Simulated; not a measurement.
# P2Pd2Sr, PBE: a self-consistent calculation at fixed positions

Program: an electronic-structure code (development build), plane waves with its own PAW datasets. The cell is strained, with displaced atoms. It was generated, and needn't be a real material.

## Input

Lengths are in Å, energies in eV and positions fractional. Keys for the starting density, mixing and convergence are left out.

```yaml
crystal:
  lattice:
    - [-0.04167, 4.258332, -0.051254]
    - [4.237151, -0.04167, -0.003571]
    - [2.101833, 2.16706, -4.807163]
  atoms:
    - { symbol: P, position: [0.388802, 0.379611, 0.238489] }
    - { symbol: P, position: [0.612213, 0.615042, 0.779833] }
    - { symbol: Pd, position: [0.759903, 0.260921, 0.499055] }
    - { symbol: Pd, position: [0.251657, 0.755804, 0.483634] }
    - { symbol: Sr, position: [0.995571, 0.990123, 0.003734] }
kpoints:
  mp_grid: { grid: [5, 5, 4], shift: [0.0, 0.0, 0.0] }
magnetization:
  spin_polarized: false
scf:
  occupations: { method: cold, width: 0.0265 }
  lower_state_search: "off"
hamiltonian:
  pseudopotentials: { kind: paw }
  xc: pbe
basis:
  ecutwfc: 420
```

## Result

- Free energy: -19005.3333 eV per cell, -3801.0667 eV per atom (its zero depends on the PAW datasets)
- Energy extrapolated to zero smearing: -19005.3332 eV per cell
- Valence electrons: 56
- k-points at the start of the run: 51
- Spin: not polarised

Electrons near each atom are the smooth valence density's integral over a sphere (radii in Å: P 1.39, Pd 1.40, Sr 1.40). The spheres may overlap, only waves up to 11 Å⁻¹ are summed, and the values aren't ionic charges.

| Atom | Electrons |
|---|---|
| P 1 | 4.95 |
| P 2 | 4.80 |
| Pd 3 | 17.48 |
| Pd 4 | 17.49 |
| Sr 5 | 8.16 |

Long-wave Fourier components of the smooth valence density, as its integral over the cell times exp(-iG·r), in electrons:

| h k l | d, Å | Re | Im |
|---|---|---|---|
| 0 0 1 | 4.779 | -22.0 | -1.85 |
| 1 0 1 | 3.924 | -0.04 | 0.23 |
| 0 1 1 | 3.876 | 3.67 | 0.40 |
| 0 1 0 | 3.870 | 1.57 | 0.35 |
| 1 0 0 | 3.854 | 2.59 | 0.17 |
| 1 -1 0 | 3.033 | -15.3 | -0.62 |
| 1 1 1 | 2.974 | -15.1 | 0.95 |
| 1 0 2 | 2.581 | 7.57 | -0.05 |
| 1 -1 1 | 2.579 | 24.3 | 1.21 |
| 0 1 2 | 2.549 | 2.60 | -0.20 |
| 1 1 2 | 2.546 | 23.9 | 0.53 |
| 0 1 -1 | 2.544 | 4.25 | 0.48 |
| 1 -1 -1 | 2.542 | 24.1 | -0.80 |
| 1 0 -1 | 2.521 | 5.20 | 0.21 |

This state isn't known to be the ground state.
